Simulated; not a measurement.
# MnNi2, a composed functional: a self-consistent calculation at fixed positions

Program: an electronic-structure code (development build), plane waves with its own PAW datasets. The cell is a known structure type with other elements put in, then strained and with its atoms displaced. It was generated, and needn't be a real material.

## Input

Lengths are in Å, energies in eV and positions fractional. Keys for the starting density, mixing and convergence are left out.

```yaml
crystal:
  lattice:
    - [-0.101824, -0.070745, 3.575351]
    - [2.611612, -0.04685, -0.07342]
    - [1.286772, 3.809876, -1.900543]
  atoms:
    - { symbol: Mn, position: [0.05144, 0.060627, 0.035218] }
    - { symbol: Ni, position: [0.356417, 0.763343, 0.634916] }
    - { symbol: Ni, position: [0.701954, 0.329145, 0.373306] }
kpoints:
  mp_grid: { grid: [6, 7, 5], shift: [0.0, 0.0, 0.0] }
magnetization:
  spin_polarized: false
scf:
  occupations: { method: tetrahedron }
  lower_state_search: "off"
hamiltonian:
  pseudopotentials: { kind: paw }
  xc: { exchange: { rpbe: 0.39, pbe: 0.61 }, correlation: vwn5 }
basis:
  ecutwfc: 420
```

## Result

- Free energy: -15671.3003 eV per cell, -5223.7668 eV per atom (its zero depends on the PAW datasets)
- Valence electrons: 51
- k-points at the start of the run: 106
- Spin: not polarised

Electrons near each atom are the smooth valence density's integral over a sphere (radii in Å: Mn 1.40, Ni 1.38). The spheres may overlap, only waves up to 11 Å⁻¹ are summed, and the values aren't ionic charges.

| Atom | Electrons |
|---|---|
| Mn 1 | 14.71 |
| Ni 2 | 17.95 |
| Ni 3 | 17.98 |

Long-wave Fourier components of the smooth valence density, as its integral over the cell times exp(-iG·r), in electrons:

| h k l | d, Å | Re | Im |
|---|---|---|---|
| 0 0 1 | 3.794 | -8.91 | -2.07 |
| 1 0 -1 | 3.282 | 1.67 | 0.35 |
| 1 0 0 | 3.179 | -2.62 | -1.05 |
| 0 1 0 | 2.495 | 3.65 | -1.95 |
| 0 1 1 | 2.437 | -5.94 | -0.74 |
| 1 -1 -1 | 2.166 | 29.7 | 5.15 |
| 1 0 -2 | 2.105 | 27.7 | -1.69 |
| 1 1 0 | 2.050 | 24.1 | -14.3 |
| 1 0 1 | 2.024 | 26.5 | -8.17 |
| 0 0 2 | 1.897 | 4.93 | -2.98 |
| 1 -1 0 | 1.886 | -8.25 | -1.26 |
| 1 -1 -2 | 1.875 | -5.26 | 1.54 |
| 0 1 -1 | 1.851 | 22.9 | -5.49 |
| 1 1 -1 | 1.845 | -9.02 | 4.09 |

This state isn't known to be the ground state.
